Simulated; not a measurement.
# Tl2Ni4O4, a composed functional: a self-consistent calculation at fixed positions

Program: an electronic-structure code (development build), plane waves with its own PAW datasets. The cell is a known structure type with other elements put in, at an estimated volume. It was generated, and needn't be a real material.

## Input

Lengths are in Å, energies in eV and positions fractional. Keys for the starting density, mixing and convergence are left out.

```yaml
crystal:
  lattice:
    - [0.0, 6.00922881, 0.0]
    - [5.48595305, 0.0, 0.0]
    - [2.74297602, 3.0046144, -4.45032385]
  atoms:
    - { symbol: Tl, position: [0.359, 0.109, 0.782] }
    - { symbol: Tl, position: [0.641, 0.891, 0.218] }
    - { symbol: Ni, position: [0.5, 0.5, 0.0] }
    - { symbol: Ni, position: [0.0, 0.5, 0.0] }
    - { symbol: O, position: [0.834, 0.298, 0.404] }
    - { symbol: O, position: [0.262, 0.298, 0.404] }
    - { symbol: O, position: [0.166, 0.702, 0.596] }
    - { symbol: O, position: [0.738, 0.702, 0.596] }
    - { symbol: Ni, position: [0.0, 0.0, 0.5] }
    - { symbol: Ni, position: [0.0, 0.5, 0.5] }
kpoints:
  mp_grid: { grid: [4, 4, 4], shift: [0.0, 0.0, 0.0] }
magnetization:
  spin_polarized: false
scf:
  occupations: { method: fermi_dirac, width: 0.0314 }
  lower_state_search: "off"
hamiltonian:
  pseudopotentials: { kind: paw }
  xc: { exchange: r2scan, correlation: pbesol }
basis:
  ecutwfc: 500
```

## Result

- Free energy: -48621.6812 eV per cell, -4862.1681 eV per atom (its zero depends on the PAW datasets)
- Energy extrapolated to zero smearing: -48621.6757 eV per cell
- Valence electrons: 122
- k-points at the start of the run: 18
- Spin: not polarised

Electrons near each atom are the smooth valence density's integral over a sphere (radii in Å: Tl 1.40, Ni 1.38, O 0.95). The spheres may overlap, only waves up to 11 Å⁻¹ are summed, and the values aren't ionic charges.

| Atom | Electrons |
|---|---|
| Tl 1 | 11.18 |
| Tl 2 | 11.18 |
| Ni 3 | 18.00 |
| Ni 4 | 18.00 |
| O 5 | 5.75 |
| O 6 | 5.75 |
| O 7 | 5.75 |
| O 8 | 5.75 |
| Ni 9 | 18.15 |
| Ni 10 | 18.15 |

Long-wave Fourier components of the smooth valence density, as its integral over the cell times exp(-iG·r), in electrons:

| h k l | d, Å | Re | Im |
|---|---|---|---|
| 1 0 0 | 4.980 | 24.0 | 0.00 |
| 1 0 1 | 4.980 | -24.0 | 0.00 |
| 0 1 0 | 4.670 | -22.9 | 0.00 |
| 0 1 1 | 4.670 | -22.9 | 0.00 |
| 0 0 1 | 4.450 | -13.4 | 0.00 |
| 2 0 1 | 3.005 | 2.22 | 0.00 |
| 1 1 0 | 2.996 | -15.7 | 0.00 |
| 1 1 2 | 2.996 | 15.7 | 0.00 |
| 1 -1 1 | 2.996 | 15.7 | 0.00 |
| 1 -1 -1 | 2.996 | -15.7 | 0.00 |
| 0 2 1 | 2.743 | 29.3 | 0.00 |
| 1 0 -1 | 2.660 | -38.4 | 0.00 |
| 1 0 2 | 2.660 | 38.4 | 0.00 |
| 0 1 -1 | 2.610 | -18.1 | 0.00 |

This state isn't known to be the ground state.
